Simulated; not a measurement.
# OHo, PBE with spin-orbit coupling: a self-consistent calculation at fixed positions

Program: an electronic-structure code (development build), plane waves with its own PAW datasets. The cell is a known structure type with other elements put in, at an estimated volume. It was generated, and needn't be a real material.

## Input

Lengths are in Å, energies in eV and positions fractional. Keys for the starting density, mixing and convergence are left out.

```yaml
crystal:
  lattice:
    - [0.0, 2.428339, 2.428339]
    - [2.428339, 0.0, 2.428339]
    - [2.428339, 2.428339, 0.0]
  atoms:
    - { symbol: O, position: [0.5, 0.5, 0.5] }
    - { symbol: Ho, position: [0.0, 0.0, 0.0], spin: 4, spin_axis: [0.0, 0.70711, 0.70711] }
kpoints:
  mp_grid: { grid: [6, 6, 6], shift: [0.0, 0.0, 0.0] }
magnetization:
  noncollinear: true
  spin_orbit: true
scf:
  occupations: { method: fermi_dirac }
hamiltonian:
  pseudopotentials: { kind: paw_fr }
  xc: pbe
basis:
  ecutwfc: 420
```

## Result

- Free energy: -11903.0677 eV per cell, -5951.5338 eV per atom (its zero depends on the PAW datasets)
- Energy extrapolated to zero smearing: -11903.0179 eV per cell
- Valence electrons: 27
- k-points at the start of the run: 46
- Spin: spinor wavefunctions
- Total spin moment of the cell: about (0.0, 2.2, 2.2) μB

Electrons near each atom are the smooth valence density's integral over a sphere (radii in Å: O 0.95, Ho 1.40). The spheres may overlap, only waves up to 11 Å⁻¹ are summed, and the values aren't ionic charges. The spin moments are the program's own, under a smooth weight round each atom that overlaps its neighbours', so an atom can show some of a neighbour's spin and they needn't add up to the total.

| Atom | Electrons | Spin moment (x, y, z), μB |
|---|---|---|
| O 1 | 5.67 | 0.00, 0.04, 0.04 |
| Ho 2 | 19.09 | 0.00, 2.19, 2.19 |

Long-wave Fourier components of the smooth valence density, as the integral over the cell of the density times exp(-iG·r), in electrons:

| h k l | d, Å | Re | Im |
|---|---|---|---|
| 0 1 0 | 2.804 | 8.67 | 0.00 |
| 1 0 0 | 2.804 | 8.67 | 0.00 |
| 0 0 1 | 2.804 | 8.67 | 0.00 |
| 1 1 1 | 2.804 | 8.67 | 0.00 |
| 0 1 1 | 2.428 | 15.3 | 0.00 |
| 1 0 1 | 2.428 | 15.3 | 0.00 |
| 1 1 0 | 2.428 | 15.3 | 0.00 |
| 1 -1 0 | 1.717 | 9.93 | 0.00 |
| 0 1 -1 | 1.717 | 9.93 | 0.00 |
| 1 0 -1 | 1.717 | 9.93 | 0.00 |
| 1 2 1 | 1.717 | 9.93 | 0.00 |
| 2 1 1 | 1.717 | 9.94 | 0.00 |
| 1 1 2 | 1.717 | 9.93 | 0.00 |
| 0 2 1 | 1.464 | 4.06 | 0.00 |

A later search on this cell and these settings reached a state 9.5 meV per atom lower, so the state above isn't the ground state. An open f shell has many self-consistent states, and a run often ends in a higher one.
